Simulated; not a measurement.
# Ni3Bi3Sn3, PBE: a self-consistent calculation at fixed positions

Program: an electronic-structure code (development build), plane waves with its own PAW datasets. The cell is a known structure type with other elements put in, then strained and with its atoms displaced. It was generated, and needn't be a real material.

## Input

Lengths are in Å, energies in eV and positions fractional. Keys for the starting density, mixing and convergence are left out.

```yaml
crystal:
  lattice:
    - [7.565692, -0.116429, 0.087584]
    - [-3.883677, 6.630796, 0.055622]
    - [0.046827, 0.061374, 3.993031]
  atoms:
    - { symbol: Ni, position: [0.307899, 0.639785, 0.043831] }
    - { symbol: Ni, position: [0.676276, 0.328996, 0.970981] }
    - { symbol: Bi, position: [0.597557, 0.985365, 0.450338] }
    - { symbol: Bi, position: [0.360691, 0.388605, 0.481868] }
    - { symbol: Bi, position: [0.041393, 0.62069, 0.553058] }
    - { symbol: Ni, position: [0.009893, 0.00368, 0.512148] }
    - { symbol: Sn, position: [0.213763, 0.999948, 0.020329] }
    - { symbol: Sn, position: [0.664358, 0.70467, 0.014352] }
    - { symbol: Sn, position: [0.981855, 0.215024, 0.975321] }
kpoints:
  mp_grid: { grid: [3, 3, 5], shift: [0.5, 0.5, 0.0] }
magnetization:
  spin_polarized: false
scf:
  occupations: { method: fermi_dirac }
  lower_state_search: "off"
hamiltonian:
  pseudopotentials: { kind: paw }
  xc: pbe
basis:
  ecutwfc: 420
```

## Result

- Free energy: -72779.7373 eV per cell, -8086.6375 eV per atom (its zero depends on the PAW datasets)
- Energy extrapolated to zero smearing: -72779.6467 eV per cell
- Valence electrons: 141
- k-points at the start of the run: 23
- Spin: not polarised

Electrons near each atom are the smooth valence density's integral over a sphere (radii in Å: Ni 1.38, Bi 1.40, Sn 1.40). The spheres may overlap, only waves up to 11 Å⁻¹ are summed, and the values aren't ionic charges.

| Atom | Electrons |
|---|---|
| Ni 1 | 17.56 |
| Ni 2 | 17.18 |
| Bi 3 | 12.78 |
| Bi 4 | 12.87 |
| Bi 5 | 12.79 |
| Ni 6 | 17.73 |
| Sn 7 | 12.33 |
| Sn 8 | 12.30 |
| Sn 9 | 12.32 |

Long-wave Fourier components of the smooth valence density, as its integral over the cell times exp(-iG·r), in electrons:

| h k l | d, Å | Re | Im |
|---|---|---|---|
| 1 -1 0 | 6.644 | 6.34 | 7.93 |
| 0 1 0 | 6.568 | 3.14 | -0.69 |
| 1 0 0 | 6.466 | 5.61 | -7.47 |
| 0 0 1 | 3.991 | 14.9 | -1.79 |
| 1 -2 0 | 3.842 | 25.2 | 0.52 |
| 2 -1 0 | 3.781 | 17.1 | -9.44 |
| 1 1 0 | 3.739 | 29.3 | 0.21 |
| 0 1 1 | 3.458 | -12.1 | -4.74 |
| 1 0 1 | 3.452 | -19.9 | 13.4 |
| 1 -1 1 | 3.429 | -5.89 | -0.40 |
| 1 -1 -1 | 3.413 | -19.2 | 1.29 |
| 0 1 -1 | 3.365 | -22.2 | -0.09 |
| 1 0 -1 | 3.343 | -9.93 | -3.81 |
| 2 -2 0 | 3.322 | 7.43 | 4.02 |

This state isn't known to be the ground state.
